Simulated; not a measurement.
# RuBiSr3, a composed functional: a self-consistent calculation at fixed positions

Program: an electronic-structure code (development build), plane waves with its own PAW datasets. The cell is a known structure type with other elements put in, at an estimated volume. It was generated, and needn't be a real material.

## Input

Lengths are in Å, energies in eV and positions fractional. Keys for the starting density, mixing and convergence are left out.

```yaml
crystal:
  lattice:
    - [5.239013, 0.0, 0.0]
    - [0.0, 5.239013, 0.0]
    - [0.0, 0.0, 5.239013]
  atoms:
    - { symbol: Ru, position: [0.5, 0.5, 0.5] }
    - { symbol: Bi, position: [0.0, 0.0, 0.0] }
    - { symbol: Sr, position: [0.0, 0.5, 0.5] }
    - { symbol: Sr, position: [0.5, 0.0, 0.5] }
    - { symbol: Sr, position: [0.5, 0.5, 0.0] }
kpoints:
  mp_grid: { grid: [2, 2, 2], shift: [0, 0, 0] }
magnetization:
  spin_polarized: false
scf:
  occupations: { method: fermi_dirac }
hamiltonian:
  pseudopotentials: { kind: paw }
  xc:
    exchange: pbe
    correlation: pbe
    exx: { coeff: 0.454, omega: 0.265 }
basis:
  ecutwfc: 420
```

## Result

The hybrid ran on the mesh above. Its free energy and density were then corrected to a 4×4×4 mesh, by adding the change that a PBE run showed between the two meshes.

- Free energy: -28931.7676 eV per cell, -5786.3535 eV per atom (its zero depends on the PAW datasets)
- Valence electrons: 61
- k-points at the start of the run: 4
- Spin: not polarised

Electrons near each atom are the smooth valence density's integral over a sphere (radii in Å: Ru 1.40, Bi 1.40, Sr 1.40). The spheres may overlap, only waves up to 11 Å⁻¹ are summed, and the values aren't ionic charges.

| Atom | Electrons |
|---|---|
| Ru 1 | 15.75 |
| Bi 2 | 12.93 |
| Sr 3 | 8.26 |
| Sr 4 | 8.26 |
| Sr 5 | 8.26 |

Long-wave Fourier components of the smooth valence density, as its integral over the cell times exp(-iG·r), in electrons:

| h k l | d, Å | Re | Im |
|---|---|---|---|
| 0 0 1 | 5.239 | -9.05 | 0.00 |
| 0 1 0 | 5.239 | -9.05 | 0.00 |
| 1 0 0 | 5.239 | -9.05 | 0.00 |
| 0 1 1 | 3.704 | 15.7 | 0.00 |
| 0 1 -1 | 3.704 | 15.7 | 0.00 |
| 1 0 1 | 3.704 | 15.7 | 0.00 |
| 1 0 -1 | 3.704 | 15.7 | 0.00 |
| 1 1 0 | 3.704 | 15.7 | 0.00 |
| 1 -1 0 | 3.704 | 15.7 | 0.00 |
| 1 1 1 | 3.025 | 12.0 | 0.00 |
| 1 1 -1 | 3.025 | 12.0 | 0.00 |
| 1 -1 1 | 3.025 | 12.0 | 0.00 |
| 1 -1 -1 | 3.025 | 12.0 | 0.00 |
| 0 0 2 | 2.619 | 26.8 | 0.00 |

This state isn't known to be the ground state.
